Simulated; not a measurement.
# Nd4Zn10Pb2, r2SCAN: a self-consistent calculation at fixed positions

Program: an electronic-structure code (development build), plane waves with its own PAW datasets. The cell is a crystal's, with a point defect. It was generated, and needn't be a real material.

## Input

Lengths are in Å, energies in eV and positions fractional. Keys for the starting density, mixing and convergence are left out.

```yaml
crystal:
  lattice:
    - [4.386694, -0.019168, 0.132456]
    - [2.22907, -8.16216, 0.084175]
    - [-0.270851, 0.019691, -9.155177]
  atoms:
    - { symbol: Nd, position: [0.744588, 0.427204, 0.730044] }
    - { symbol: Nd, position: [0.187102, 0.578763, 0.231076] }
    - { symbol: Nd, position: [0.966893, 0.976572, 0.969921] }
    - { symbol: Nd, position: [0.017089, 0.009187, 0.517031] }
    - { symbol: Zn, position: [0.446204, 0.083482, 0.755046] }
    - { symbol: Pb, position: [0.538808, 0.895121, 0.243151] }
    - { symbol: Zn, position: [0.108345, 0.632179, 0.908947] }
    - { symbol: Zn, position: [0.774066, 0.382036, 0.37972] }
    - { symbol: Zn, position: [0.947176, 0.345848, 0.128211] }
    - { symbol: Zn, position: [0.195147, 0.608245, 0.592529] }
    - { symbol: Pb, position: [0.334304, 0.366093, 0.956161] }
    - { symbol: Zn, position: [0.660206, 0.704867, 0.489457] }
    - { symbol: Zn, position: [0.566556, 0.73462, 0.993026] }
    - { symbol: Zn, position: [0.338895, 0.32171, 0.497925] }
    - { symbol: Zn, position: [0.635801, 0.753313, 0.740417] }
    - { symbol: Zn, position: [0.400946, 0.222084, 0.251833] }
kpoints:
  mp_grid: { grid: [4, 3, 2], shift: [0.0, 0.0, 0.0] }
magnetization:
  spin_polarized: false
scf:
  occupations: { method: fermi_dirac }
  lower_state_search: standard
hamiltonian:
  pseudopotentials: { kind: paw }
  xc: r2scan
basis:
  ecutwfc: 500
```

## Result

- Free energy: -86469.4769 eV per cell, -5404.3423 eV per atom (its zero depends on the PAW datasets)
- Energy extrapolated to zero smearing: -86468.7174 eV per cell
- Valence electrons: 204
- k-points at the start of the run: 14
- Spin: not polarised

Electrons near each atom are the smooth valence density's integral over a sphere (radii in Å: Nd 1.40, Zn 1.40, Pb 1.40). The spheres may overlap, only waves up to 11 Å⁻¹ are summed, and the values aren't ionic charges.

| Atom | Electrons |
|---|---|
| Nd 1 | 11.68 |
| Nd 2 | 11.63 |
| Nd 3 | 11.51 |
| Nd 4 | 11.43 |
| Zn 5 | 11.25 |
| Pb 6 | 12.27 |
| Zn 7 | 11.90 |
| Zn 8 | 11.51 |
| Zn 9 | 11.70 |
| Zn 10 | 11.46 |
| Pb 11 | 12.50 |
| Zn 12 | 11.47 |
| Zn 13 | 11.58 |
| Zn 14 | 11.51 |
| Zn 15 | 11.56 |
| Zn 16 | 11.53 |

Long-wave Fourier components of the smooth valence density, as its integral over the cell times exp(-iG·r), in electrons:

| h k l | d, Å | Re | Im |
|---|---|---|---|
| 0 0 1 | 9.143 | 0.50 | 1.73 |
| 0 1 0 | 8.152 | -24.3 | 4.81 |
| 0 1 -1 | 6.097 | 18.1 | 4.16 |
| 0 1 1 | 6.073 | -13.7 | 6.05 |
| 0 0 2 | 4.571 | 6.35 | 3.43 |
| 1 1 0 | 4.240 | -23.1 | 3.69 |
| 1 0 0 | 4.222 | -15.1 | -4.77 |
| 0 2 0 | 4.076 | -10.3 | 9.10 |
| 0 1 -2 | 3.994 | -6.51 | 8.17 |
| 0 1 2 | 3.981 | -4.18 | 9.15 |
| 1 1 -1 | 3.936 | -2.40 | 1.50 |
| 1 0 -1 | 3.918 | 10.2 | -3.47 |
| 1 1 1 | 3.763 | -6.12 | 8.04 |
| 1 0 1 | 3.753 | 1.41 | -8.38 |

This state isn't known to be the ground state.
